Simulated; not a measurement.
# NGeCa3, PBE: a self-consistent calculation at fixed positions

Program: an electronic-structure code (development build), plane waves with its own PAW datasets. The cell is a slab in vacuum. It was generated, and needn't be a real material.

## Input

Lengths are in Å, energies in eV and positions fractional. Keys for the starting density, mixing and convergence are left out.

```yaml
crystal:
  lattice:
    - [4.706231, 0.0, 0.0]
    - [-0.042764, -4.73617, 0.0]
    - [0.0, 0.0, 14.816107]
  atoms:
    - { symbol: "N", position: [0.515023, 0.488176, 0.234258] }
    - { symbol: Ge, position: [0.011857, 0.011403, 0.07277] }
    - { symbol: Ca, position: [0.499431, 0.501151, 0.070762] }
    - { symbol: Ca, position: [0.491845, 0.968167, 0.232801] }
    - { symbol: Ca, position: [0.977256, 0.495349, 0.227455] }
kpoints:
  mp_grid: { grid: [4, 4, 1], shift: [0.0, 0.5, 0.0] }
magnetization:
  spin_polarized: false
scf:
  occupations: { method: fermi_dirac }
  lower_state_search: "off"
hamiltonian:
  pseudopotentials: { kind: paw }
  xc: pbe
basis:
  ecutwfc: 420
```

## Result

- Free energy: -10131.0005 eV per cell, -2026.2001 eV per atom (its zero depends on the PAW datasets)
- Energy extrapolated to zero smearing: -10130.9374 eV per cell
- Valence electrons: 49
- k-points at the start of the run: 8
- Spin: not polarised

Electrons near each atom are the smooth valence density's integral over a sphere (radii in Å: N 1.02, Ge 1.40, Ca 1.40). The spheres may overlap, only waves up to 11 Å⁻¹ are summed, and the values aren't ionic charges.

| Atom | Electrons |
|---|---|
| N 1 | 4.75 |
| Ge 2 | 12.68 |
| Ca 3 | 8.42 |
| Ca 4 | 8.59 |
| Ca 5 | 8.65 |

Long-wave Fourier components of the smooth valence density, as its integral over the cell times exp(-iG·r), in electrons:

| h k l | d, Å | Re | Im |
|---|---|---|---|
| 0 0 1 | 14.816 | 24.0 | -34.4 |
| 0 0 2 | 7.408 | -8.38 | -22.7 |
| 0 0 3 | 4.939 | -3.07 | -0.53 |
| 0 1 0 | 4.736 | -0.36 | 0.12 |
| 1 0 0 | 4.706 | -0.23 | 0.22 |
| 0 1 1 | 4.511 | 3.90 | 2.13 |
| 0 1 -1 | 4.511 | 2.80 | -3.33 |
| 1 0 1 | 4.485 | 4.54 | 2.01 |
| 1 0 -1 | 4.485 | 3.14 | -3.33 |
| 0 1 2 | 3.990 | 6.45 | -3.53 |
| 0 1 -2 | 3.990 | 7.26 | 0.97 |
| 1 0 2 | 3.972 | 6.57 | -4.68 |
| 1 0 -2 | 3.972 | 7.39 | 1.63 |
| 0 0 4 | 3.704 | 11.3 | -8.81 |

This state isn't known to be the ground state.
